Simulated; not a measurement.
# Sb2Mg2Ag2, r2SCAN: a self-consistent calculation at fixed positions

Program: an electronic-structure code (development build), plane waves with its own PAW datasets. The cell is a crystal's, with a point defect. It was generated, and needn't be a real material.

## Input

Lengths are in Å, energies in eV and positions fractional. Keys for the starting density, mixing and convergence are left out.

```yaml
crystal:
  lattice:
    - [4.405082, 0.013192, 0.032125]
    - [0.013192, 4.405404, 0.022442]
    - [0.050075, 0.034982, 6.925055]
  atoms:
    - { symbol: Sb, position: [0.288498, 0.24344, 0.700455] }
    - { symbol: Mg, position: [0.714488, 0.768937, 0.245514] }
    - { symbol: Ag, position: [0.741871, 0.236395, 0.007463] }
    - { symbol: Ag, position: [0.277404, 0.751834, 0.014841] }
    - { symbol: Sb, position: [0.210566, 0.232573, 0.334204] }
    - { symbol: Mg, position: [0.768043, 0.744726, 0.683091] }
kpoints:
  mp_grid: { grid: [4, 4, 3], shift: [0.0, 0.5, 0.5] }
magnetization:
  spin_polarized: false
scf:
  occupations: { method: fermi_dirac, width: 0.0255 }
  lower_state_search: "off"
hamiltonian:
  pseudopotentials: { kind: paw }
  xc: r2scan
basis:
  ecutwfc: 500
```

## Result

- Free energy: -32058.2758 eV per cell, -5343.0460 eV per atom (its zero depends on the PAW datasets)
- Energy extrapolated to zero smearing: -32058.2734 eV per cell
- Valence electrons: 88
- k-points at the start of the run: 24
- Spin: not polarised

Electrons near each atom are the smooth valence density's integral over a sphere (radii in Å: Sb 1.40, Mg 1.40, Ag 1.40). The spheres may overlap, only waves up to 11 Å⁻¹ are summed, and the values aren't ionic charges.

| Atom | Electrons |
|---|---|
| Sb 1 | 13.23 |
| Mg 2 | 9.01 |
| Ag 3 | 18.07 |
| Ag 4 | 18.09 |
| Sb 5 | 13.16 |
| Mg 6 | 8.78 |

Long-wave Fourier components of the smooth valence density, as the integral over the cell of the density times exp(-iG·r), in electrons:

| h k l | d, Å | Re | Im |
|---|---|---|---|
| 0 0 1 | 6.924 | 20.5 | -2.08 |
| 0 1 0 | 4.405 | 3.94 | -6.37 |
| 1 0 0 | 4.405 | -4.31 | -5.86 |
| 1 0 1 | 3.741 | -3.33 | 3.72 |
| 0 1 1 | 3.734 | 3.14 | 3.71 |
| 0 1 -1 | 3.700 | -1.47 | 7.28 |
| 1 0 -1 | 3.692 | -4.94 | 7.28 |
| 0 0 2 | 3.462 | 1.99 | -7.05 |
| 1 1 0 | 3.124 | -6.14 | -2.16 |
| 1 -1 0 | 3.106 | 5.83 | 2.64 |
| 1 1 1 | 2.866 | 27.7 | -2.02 |
| 1 -1 1 | 2.837 | -26.6 | 4.92 |
| 1 -1 -1 | 2.830 | -39.8 | 1.06 |
| 1 1 -1 | 2.829 | 38.3 | 2.28 |

This state isn't known to be the ground state.
